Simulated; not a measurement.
# CaCrO2, PBEsol +U with spin-orbit coupling: a self-consistent calculation at fixed positions

Program: an electronic-structure code (development build), plane waves with its own PAW datasets. The cell is a known structure type with other elements put in, at an estimated volume. It was generated, and needn't be a real material.

## Input

Lengths are in Å, energies in eV and positions fractional. Keys for the starting density, mixing and convergence are left out.

```yaml
crystal:
  lattice:
    - [3.948229, 0.0, 0.0]
    - [0.0, 3.948229, 0.0]
    - [0.0, 0.0, 3.403849]
  atoms:
    - { symbol: Ca, position: [0.5, 0.5, 0.5] }
    - { symbol: Cr, position: [0.0, 0.0, 0.0], spin: 3, spin_axis: [0.38925, 0.60329, -0.69608] }
    - { symbol: O, position: [0.5, 0.0, 0.0] }
    - { symbol: O, position: [0.0, 0.5, 0.0] }
kpoints:
  mp_grid: { grid: [5, 5, 5], shift: [0.5, 0.5, 0.0] }
magnetization:
  noncollinear: true
  spin_orbit: true
scf:
  occupations: { method: cold, width: 0.0822 }
hamiltonian:
  pseudopotentials: { kind: paw_fr }
  xc: pbesol
  hubbard:
    projectors: all-electron-ortho-atomic
    sites: [{ species: Cr, l: d, u_eff: 3.55 }]
basis:
  ecutwfc: 420
```

## Result

- Free energy: -6266.5301 eV per cell, -1566.6325 eV per atom (its zero depends on the PAW datasets)
- Energy extrapolated to zero smearing: -6266.5301 eV per cell
- Valence electrons: 36
- k-points at the start of the run: 63
- Spin: spinor wavefunctions
- Total spin moment of the cell: about (0.0, 0.0, -4.0) μB

Electrons near each atom are the smooth valence density's integral over a sphere (radii in Å: Ca 1.40, Cr 1.40, O 0.95). The spheres may overlap, only waves up to 11 Å⁻¹ are summed, and the values aren't ionic charges. The spin moments are the program's own, under a smooth weight round each atom that overlaps its neighbours', so an atom can show some of a neighbour's spin and they needn't add up to the total.

| Atom | Electrons | Spin moment (x, y, z), μB |
|---|---|---|
| Ca 1 | 8.45 | 0.00, 0.00, -0.04 |
| Cr 2 | 13.79 | 0.00, 0.00, -3.19 |
| O 3 | 5.69 | 0.00, 0.00, -0.33 |
| O 4 | 5.69 | 0.00, 0.00, -0.33 |

Eigenvalues of the Hubbard occupation matrices (spin and orbital together):

- Cr 2 3d: 0.04 0.06 0.06 0.10 0.21 0.29 0.89 0.99 0.99 0.99

Long-wave Fourier components of the smooth valence density, as its integral over the cell times exp(-iG·r), in electrons:

| h k l | d, Å | Re | Im |
|---|---|---|---|
| 0 1 0 | 3.948 | 3.92 | 0.00 |
| 1 0 0 | 3.948 | 3.92 | 0.00 |
| 0 0 1 | 3.404 | 13.7 | 0.00 |
| 1 1 0 | 2.792 | 5.57 | 0.00 |
| 1 -1 0 | 2.792 | 5.57 | 0.00 |
| 0 1 1 | 2.578 | 13.3 | 0.00 |
| 0 1 -1 | 2.578 | 13.3 | 0.00 |
| 1 0 1 | 2.578 | 13.3 | 0.00 |
| 1 0 -1 | 2.578 | 13.3 | 0.00 |
| 1 1 1 | 2.159 | -3.39 | 0.00 |
| 1 1 -1 | 2.159 | -3.39 | 0.00 |
| 1 -1 1 | 2.159 | -3.39 | 0.00 |
| 1 -1 -1 | 2.159 | -3.39 | 0.00 |
| 0 2 0 | 1.974 | 16.0 | 0.00 |

This state isn't known to be the ground state.
